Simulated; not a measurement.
# F8Pd2, r2SCAN: a self-consistent calculation at fixed positions

Program: an electronic-structure code (development build), plane waves with its own PAW datasets. The cell is a slab in vacuum. It was generated, and needn't be a real material.

## Input

Lengths are in Å, energies in eV and positions fractional. Keys for the starting density, mixing and convergence are left out.

```yaml
crystal:
  lattice:
    - [8.647306, 0.0, 0.0]
    - [-0.486459, 5.356983, 0.0]
    - [0.0, 0.0, 14.700632]
  atoms:
    - { symbol: F, position: [0.739375, 0.983995, 0.018802] }
    - { symbol: F, position: [0.735623, 0.64503, 0.160265] }
    - { symbol: F, position: [0.00799, 0.806578, 0.075716] }
    - { symbol: F, position: [0.230365, 0.504198, 0.013342] }
    - { symbol: F, position: [0.969681, 0.291815, 0.107172] }
    - { symbol: F, position: [0.497395, 0.330693, 0.06559] }
    - { symbol: F, position: [0.248573, 0.111693, 0.162801] }
    - { symbol: F, position: [0.453391, 0.834283, 0.101073] }
    - { symbol: Pd, position: [0.243856, 0.80545, 0.085468] }
    - { symbol: Pd, position: [0.854805, 0.981757, 0.132429] }
kpoints:
  mp_grid: { grid: [2, 4, 1], shift: [0.0, 0.0, 0.0] }
magnetization:
  spin_polarized: false
scf:
  occupations: { method: fermi_dirac }
  lower_state_search: "off"
hamiltonian:
  pseudopotentials: { kind: paw }
  xc: r2scan
basis:
  ecutwfc: 500
```

## Result

- Free energy: -20432.1063 eV per cell, -2043.2106 eV per atom (its zero depends on the PAW datasets)
- Energy extrapolated to zero smearing: -20431.8369 eV per cell
- Valence electrons: 92
- k-points at the start of the run: 6
- Spin: not polarised

Electrons near each atom are the smooth valence density's integral over a sphere (radii in Å: F 0.96, Pd 1.40). The spheres may overlap, only waves up to 11 Å⁻¹ are summed, and the values aren't ionic charges.

| Atom | Electrons |
|---|---|
| F 1 | 6.55 |
| F 2 | 6.57 |
| F 3 | 6.71 |
| F 4 | 6.57 |
| F 5 | 6.63 |
| F 6 | 6.36 |
| F 7 | 6.57 |
| F 8 | 6.62 |
| Pd 9 | 17.44 |
| Pd 10 | 17.32 |

Long-wave Fourier components of the smooth valence density, as its integral over the cell times exp(-iG·r), in electrons:

| h k l | d, Å | Re | Im |
|---|---|---|---|
| 0 0 1 | 14.701 | 71.6 | -49.4 |
| 1 0 0 | 8.612 | 10.6 | -4.62 |
| 1 0 1 | 7.431 | 7.75 | -13.9 |
| 1 0 -1 | 7.431 | 6.37 | 1.65 |
| 0 0 2 | 7.350 | 25.6 | -68.7 |
| 1 0 2 | 5.591 | -2.85 | -18.8 |
| 1 0 -2 | 5.591 | 0.87 | 1.49 |
| 0 1 0 | 5.357 | 21.4 | 17.3 |
| 0 1 1 | 5.033 | 24.0 | -0.81 |
| 0 1 -1 | 5.033 | 5.78 | 29.2 |
| 0 0 3 | 4.900 | -14.7 | -52.7 |
| 1 -1 0 | 4.745 | 3.22 | 7.63 |
| 1 -1 1 | 4.516 | -1.52 | 1.64 |
| 1 -1 -1 | 4.516 | -1.73 | 14.2 |

This state isn't known to be the ground state.
